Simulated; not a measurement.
# Sr4Cr2N6, a composed functional: a self-consistent calculation at fixed positions

Program: an electronic-structure code (development build), plane waves with its own PAW datasets. The cell matches entry 7012865 of the Crystallography Open Database, at 0.974 times its volume per atom.

## Input

Lengths are in Å, energies in eV and positions fractional. Keys for the starting density, mixing and convergence are left out.

```yaml
crystal:
  lattice:
    - [5.668998, 0.0, 0.0]
    - [2.54694, 5.324465, 0.0]
    - [2.470643, 0.992161, 6.040904]
  atoms:
    - { symbol: Sr, position: [0.34312, 0.05436, 0.80488] }
    - { symbol: Sr, position: [0.65688, 0.94564, 0.19512] }
    - { symbol: Sr, position: [0.08398, 0.68416, 0.67076] }
    - { symbol: Sr, position: [0.91602, 0.31584, 0.32924] }
    - { symbol: Cr, position: [0.35986, 0.55818, 0.18368] }
    - { symbol: Cr, position: [0.64014, 0.44182, 0.81632] }
    - { symbol: "N", position: [0.129, 0.8568, 0.2391] }
    - { symbol: "N", position: [0.871, 0.1432, 0.7609] }
    - { symbol: "N", position: [0.309, 0.4133, 0.9924] }
    - { symbol: "N", position: [0.691, 0.5867, 0.0076] }
    - { symbol: "N", position: [0.3997, 0.3369, 0.4122] }
    - { symbol: "N", position: [0.6003, 0.6631, 0.5878] }
kpoints:
  mp_grid: { grid: [4, 4, 3], shift: [0.0, 0.0, 0.0] }
magnetization:
  spin_polarized: false
scf:
  occupations: { method: fermi_dirac }
  lower_state_search: "off"
hamiltonian:
  pseudopotentials: { kind: paw }
  xc: { exchange: r2scan, correlation: pbesol }
basis:
  ecutwfc: 500
```

## Result

- Free energy: -23349.7259 eV per cell, -1945.8105 eV per atom (its zero depends on the PAW datasets)
- Energy extrapolated to zero smearing: -23349.7245 eV per cell
- Valence electrons: 98
- k-points at the start of the run: 26
- Spin: not polarised

Electrons near each atom are the smooth valence density's integral over a sphere (radii in Å: Sr 1.40, Cr 1.40, N 1.02). The spheres may overlap, only waves up to 11 Å⁻¹ are summed, and the values aren't ionic charges.

| Atom | Electrons |
|---|---|
| Sr 1 | 8.10 |
| Sr 2 | 8.10 |
| Sr 3 | 8.14 |
| Sr 4 | 8.14 |
| Cr 5 | 15.52 |
| Cr 6 | 15.52 |
| N 7 | 4.94 |
| N 8 | 4.94 |
| N 9 | 4.99 |
| N 10 | 4.99 |
| N 11 | 4.99 |
| N 12 | 4.99 |

Long-wave Fourier components of the smooth valence density, as its integral over the cell times exp(-iG·r), in electrons:

| h k l | d, Å | Re | Im |
|---|---|---|---|
| 0 0 1 | 6.041 | 9.81 | 0.00 |
| 0 1 0 | 5.254 | -21.3 | 0.00 |
| 1 0 0 | 4.901 | -14.7 | 0.00 |
| 1 1 1 | 4.581 | 14.4 | 0.00 |
| 1 0 1 | 4.484 | -18.8 | 0.00 |
| 1 1 0 | 4.483 | 17.1 | 0.00 |
| 0 1 1 | 4.327 | -0.91 | 0.00 |
| 0 1 -1 | 3.680 | -9.02 | 0.00 |
| 1 0 -1 | 3.365 | 0.14 | 0.00 |
| 1 1 2 | 3.157 | -2.84 | 0.00 |
| 1 -1 0 | 3.072 | 7.33 | 0.00 |
| 1 1 -1 | 3.062 | -6.39 | 0.00 |
| 0 0 2 | 3.021 | -21.6 | 0.00 |
| 1 0 2 | 2.979 | -8.33 | 0.00 |

This state isn't known to be the ground state.
